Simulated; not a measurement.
# Be5Pd, PBE: a self-consistent calculation at fixed positions

Program: an electronic-structure code (development build), plane waves with its own PAW datasets. The cell is a known structure type with other elements put in, then strained and with its atoms displaced. It was generated, and needn't be a real material.

## Input

Lengths are in Å, energies in eV and positions fractional. Keys for the starting density, mixing and convergence are left out.

```yaml
crystal:
  lattice:
    - [-0.00457, 3.047106, 3.042196]
    - [3.044263, -0.001371, 3.038996]
    - [3.046514, 3.046157, -0.003621]
  atoms:
    - { symbol: Be, position: [0.641857, 0.612479, 0.65464] }
    - { symbol: Be, position: [0.131746, 0.646561, 0.590479] }
    - { symbol: Be, position: [0.622502, 0.646317, 0.154122] }
    - { symbol: Be, position: [0.631359, 0.119175, 0.606976] }
    - { symbol: Pd, position: [0.025077, 0.97733, 0.951068] }
    - { symbol: Be, position: [0.195944, 0.297423, 0.2391] }
kpoints:
  mp_grid: { grid: [5, 5, 5], shift: [0.0, 0.5, 0.0] }
magnetization:
  spin_polarized: false
scf:
  occupations: { method: fermi_dirac }
  lower_state_search: "off"
hamiltonian:
  pseudopotentials: { kind: paw }
  xc: pbe
basis:
  ecutwfc: 420
```

## Result

- Free energy: -7437.9144 eV per cell, -1239.6524 eV per atom (its zero depends on the PAW datasets)
- Energy extrapolated to zero smearing: -7437.8996 eV per cell
- Valence electrons: 28
- k-points at the start of the run: 63
- Spin: not polarised

Electrons near each atom are the smooth valence density's integral over a sphere (radii in Å: Be 1.31, Pd 1.40). The spheres may overlap, only waves up to 11 Å⁻¹ are summed, and the values aren't ionic charges.

| Atom | Electrons |
|---|---|
| Be 1 | 2.41 |
| Be 2 | 2.42 |
| Be 3 | 2.38 |
| Be 4 | 2.34 |
| Pd 5 | 17.59 |
| Be 6 | 1.91 |

Long-wave Fourier components of the smooth valence density, as its integral over the cell times exp(-iG·r), in electrons:

| h k l | d, Å | Re | Im |
|---|---|---|---|
| 1 0 0 | 3.520 | 11.9 | -1.49 |
| 0 0 1 | 3.519 | 11.0 | 4.17 |
| 0 1 0 | 3.515 | 11.5 | 2.48 |
| 1 1 1 | 3.513 | 11.1 | 3.29 |
| 0 1 1 | 3.048 | 10.1 | 5.26 |
| 1 0 1 | 3.047 | 11.0 | 1.53 |
| 1 1 0 | 3.042 | 11.2 | -0.21 |
| 1 -1 0 | 2.156 | 7.89 | -2.34 |
| 1 0 -1 | 2.156 | 7.45 | -3.64 |
| 1 1 2 | 2.154 | 6.91 | 4.84 |
| 0 1 -1 | 2.153 | 8.19 | -1.42 |
| 2 1 1 | 2.153 | 8.19 | 1.18 |
| 1 2 1 | 2.151 | 7.51 | 3.33 |
| 1 -1 -1 | 1.839 | 5.16 | -3.69 |

This state isn't known to be the ground state.
